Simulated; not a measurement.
# O8S2Li2K2C, PBE: a self-consistent calculation at fixed positions

Program: an electronic-structure code (development build), plane waves with its own PAW datasets. The cell is a crystal's, with a point defect. It was generated, and needn't be a real material.

## Input

Lengths are in Å, energies in eV and positions fractional. Keys for the starting density, mixing and convergence are left out.

```yaml
crystal:
  lattice:
    - [5.091174, 0.010607, 0.057537]
    - [-2.536401, 4.407914, -0.025563]
    - [0.096609, 0.006215, 8.5648]
  atoms:
    - { symbol: O, position: [0.59711, 0.940622, 0.94743] }
    - { symbol: O, position: [0.656506, 0.603818, 0.458805] }
    - { symbol: O, position: [0.055159, 0.652174, 0.95188] }
    - { symbol: O, position: [0.40453, 0.054329, 0.450524] }
    - { symbol: O, position: [0.353188, 0.400945, 0.950595] }
    - { symbol: O, position: [0.939262, 0.343436, 0.447934] }
    - { symbol: S, position: [0.335325, 0.671996, 0.899127] }
    - { symbol: S, position: [0.654371, 0.320664, 0.397628] }
    - { symbol: Li, position: [0.329479, 0.670081, 0.510135] }
    - { symbol: Li, position: [0.657291, 0.332758, 0.017734] }
    - { symbol: K, position: [0.988455, 0.996447, 0.193436] }
    - { symbol: K, position: [0.989957, 0.000773, 0.692727] }
    - { symbol: O, position: [0.328558, 0.669484, 0.729327] }
    - { symbol: O, position: [0.658993, 0.336952, 0.230005] }
    - { symbol: C, position: [0.742262, 0.353749, 0.773977] }
kpoints:
  mp_grid: { grid: [4, 4, 2], shift: [0.0, 0.0, 0.0] }
magnetization:
  spin_polarized: false
scf:
  occupations: { method: fermi_dirac, width: 0.0291 }
hamiltonian:
  pseudopotentials: { kind: paw }
  xc: pbe
basis:
  ecutwfc: 420
```

## Result

- Free energy: -10075.9584 eV per cell, -671.7306 eV per atom (its zero depends on the PAW datasets)
- Energy extrapolated to zero smearing: -10075.9407 eV per cell
- Valence electrons: 88
- k-points at the start of the run: 20
- Spin: not polarised

Electrons near each atom are the smooth valence density's integral over a sphere (radii in Å: O 0.95, S 1.32, Li 1.40, K 1.40, C 1.06). The spheres may overlap, only waves up to 11 Å⁻¹ are summed, and the values aren't ionic charges.

| Atom | Electrons |
|---|---|
| O 1 | 6.04 |
| O 2 | 5.91 |
| O 3 | 6.00 |
| O 4 | 6.10 |
| O 5 | 5.94 |
| O 6 | 5.98 |
| S 7 | 10.74 |
| S 8 | 10.74 |
| Li 9 | 3.94 |
| Li 10 | 4.20 |
| K 11 | 7.83 |
| K 12 | 7.88 |
| O 13 | 6.00 |
| O 14 | 6.05 |
| C 15 | 3.07 |

Long-wave Fourier components of the smooth valence density, as its integral over the cell times exp(-iG·r), in electrons:

| h k l | d, Å | Re | Im |
|---|---|---|---|
| 0 0 1 | 8.563 | 0.35 | 3.83 |
| 1 0 0 | 4.417 | -3.60 | 4.03 |
| 0 1 0 | 4.413 | -4.17 | -2.12 |
| 1 -1 0 | 4.402 | -4.87 | -1.67 |
| 0 0 2 | 4.282 | 9.37 | 13.9 |
| 1 0 1 | 3.959 | 11.1 | -5.22 |
| 1 -1 1 | 3.945 | -12.6 | 2.64 |
| 0 1 1 | 3.925 | -12.9 | 3.42 |
| 0 1 -1 | 3.921 | 11.6 | 6.71 |
| 1 0 -1 | 3.894 | -11.4 | -5.18 |
| 1 -1 -1 | 3.885 | 12.6 | 7.00 |
| 1 0 2 | 3.106 | -9.59 | -12.6 |
| 1 -1 2 | 3.098 | -7.01 | -10.1 |
| 0 1 2 | 3.075 | -7.12 | -7.46 |

This state isn't known to be the ground state.
